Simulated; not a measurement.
# H, PBE: a self-consistent calculation at fixed positions

Program: an electronic-structure code (development build), plane waves with its own PAW datasets. The system is an isolated atom, molecule or cluster in a periodic box.

## Input

Lengths are in Å, energies in eV and positions fractional. Keys for the starting density, mixing and convergence are left out.

```yaml
crystal:
  lattice:
    - [9.359631, 0.0, 0.0]
    - [0.0, 9.222138, 0.0]
    - [0.0, 0.0, 6.477712]
  atoms:
    - { symbol: H, position: [0.215343, 0.964444, 0.289732] }
kpoints:
  mp_grid: { grid: [1, 1, 1], shift: [0.0, 0.0, 0.0] }
magnetization:
  spin_polarized: false
scf:
  occupations: { method: fermi_dirac }
  lower_state_search: "off"
hamiltonian:
  pseudopotentials: { kind: paw }
  xc: pbe
basis:
  ecutwfc: 420
```

## Result

- Free energy: -12.6310 eV per cell, -12.6310 eV per atom (its zero depends on the PAW datasets)
- Energy extrapolated to zero smearing: -12.5616 eV per cell
- Valence electrons: 1
- k-points at the start of the run: 1
- Spin: not polarised

Electrons near each atom are the smooth valence density's integral over a sphere (radii in Å: H 0.66). The spheres may overlap, only waves up to 11 Å⁻¹ are summed, and the values aren't ionic charges.

| Atom | Electrons |
|---|---|
| H 1 | 0.41 |

Long-wave Fourier components of the smooth valence density, as its integral over the cell times exp(-iG·r), in electrons:

| h k l | d, Å | Re | Im |
|---|---|---|---|
| 1 0 0 | 9.360 | 0.20 | -0.91 |
| 0 1 0 | 9.222 | 0.90 | 0.20 |
| 1 1 0 | 6.569 | 0.37 | -0.78 |
| 1 -1 0 | 6.569 | 0.00 | -0.86 |
| 0 0 1 | 6.478 | -0.21 | -0.83 |
| 1 0 1 | 5.327 | -0.80 | 0.03 |
| 1 0 -1 | 5.327 | 0.71 | 0.36 |
| 0 1 1 | 5.301 | -0.02 | -0.80 |
| 0 1 -1 | 5.301 | -0.36 | 0.71 |
| 2 0 0 | 4.680 | -0.68 | -0.32 |
| 1 1 1 | 4.612 | -0.73 | -0.14 |
| 1 1 -1 | 4.612 | 0.57 | 0.48 |
| 1 -1 1 | 4.612 | -0.72 | 0.19 |
| 1 -1 -1 | 4.612 | 0.72 | 0.18 |

This state isn't known to be the ground state.
